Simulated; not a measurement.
# KAs4O6Br, PBE with spin-orbit coupling: a self-consistent calculation at fixed positions

Program: an electronic-structure code (development build), plane waves with its own PAW datasets. The cell is strained, with displaced atoms. It was generated, and needn't be a real material.

## Input

Lengths are in Å, energies in eV and positions fractional. Keys for the starting density, mixing and convergence are left out.

```yaml
crystal:
  lattice:
    - [5.265126, 0.018058, -0.014506]
    - [-2.616924, 4.691846, 0.077468]
    - [-0.02471, 0.13811, 8.879369]
  atoms:
    - { symbol: K, position: [0.984178, 0.975836, 0.495716] }
    - { symbol: As, position: [0.302777, 0.633025, 0.206554] }
    - { symbol: As, position: [0.64495, 0.341372, 0.242825] }
    - { symbol: As, position: [0.328166, 0.658672, 0.784719] }
    - { symbol: As, position: [0.707631, 0.35245, 0.782253] }
    - { symbol: O, position: [0.521313, 0.007413, 0.320005] }
    - { symbol: O, position: [0.519244, 0.512404, 0.310483] }
    - { symbol: O, position: [0.016528, 0.495931, 0.312588] }
    - { symbol: O, position: [0.997412, 0.497282, 0.672906] }
    - { symbol: O, position: [0.501318, 0.497244, 0.703359] }
    - { symbol: O, position: [0.495733, 0.032521, 0.692766] }
    - { symbol: Br, position: [0.039224, 0.023339, 0.998488] }
kpoints:
  mp_grid: { grid: [4, 4, 2], shift: [0.5, 0.5, 0.5] }
magnetization:
  noncollinear: true
  spin_orbit: true
scf:
  occupations: { method: gaussian, width: 0.0273 }
hamiltonian:
  pseudopotentials: { kind: paw_fr }
  xc: pbe
total_charge: -2
basis:
  ecutwfc: 420
```

## Result

- Free energy: -27130.1986 eV per cell, -2260.8499 eV per atom (its zero depends on the PAW datasets)
- Energy extrapolated to zero smearing: -27130.1970 eV per cell
- Valence electrons: 114
- k-points at the start of the run: 16
- Spin: spinor wavefunctions, with every site's spin moment under 0.01 μB

Electrons near each atom are the smooth valence density's integral over a sphere (radii in Å: K 1.40, As 1.40, O 0.95, Br 1.40). The spheres may overlap, only waves up to 11 Å⁻¹ are summed, and the values aren't ionic charges.

| Atom | Electrons |
|---|---|
| K 1 | 7.82 |
| As 2 | 15.50 |
| As 3 | 16.65 |
| As 4 | 15.20 |
| As 5 | 16.04 |
| O 6 | 5.81 |
| O 7 | 6.18 |
| O 8 | 6.00 |
| O 9 | 5.95 |
| O 10 | 5.94 |
| O 11 | 5.82 |
| Br 12 | 6.10 |

Long-wave Fourier components of the smooth valence density, as its integral over the cell times exp(-iG·r), in electrons:

| h k l | d, Å | Re | Im |
|---|---|---|---|
| 0 0 1 | 8.876 | -4.53 | -0.18 |
| 0 1 0 | 4.699 | -28.3 | -1.69 |
| 1 0 0 | 4.607 | -19.9 | -0.63 |
| 1 -1 0 | 4.580 | -22.6 | -1.04 |
| 0 0 2 | 4.438 | -54.8 | 3.57 |
| 0 1 1 | 4.207 | -4.15 | 1.75 |
| 1 0 1 | 4.106 | -3.68 | -2.75 |
| 1 -1 -1 | 4.103 | -1.29 | 5.62 |
| 0 1 -1 | 4.102 | -2.74 | 0.14 |
| 1 0 -1 | 4.072 | -0.44 | -6.34 |
| 1 -1 1 | 4.038 | -1.35 | -0.46 |
| 0 1 2 | 3.277 | 39.8 | 3.13 |
| 1 -1 -2 | 3.219 | 29.8 | 1.91 |
| 1 0 2 | 3.212 | 27.3 | -3.36 |

A later search on this cell and these settings reached a state 1.2 meV per atom lower, so the state above isn't the ground state.
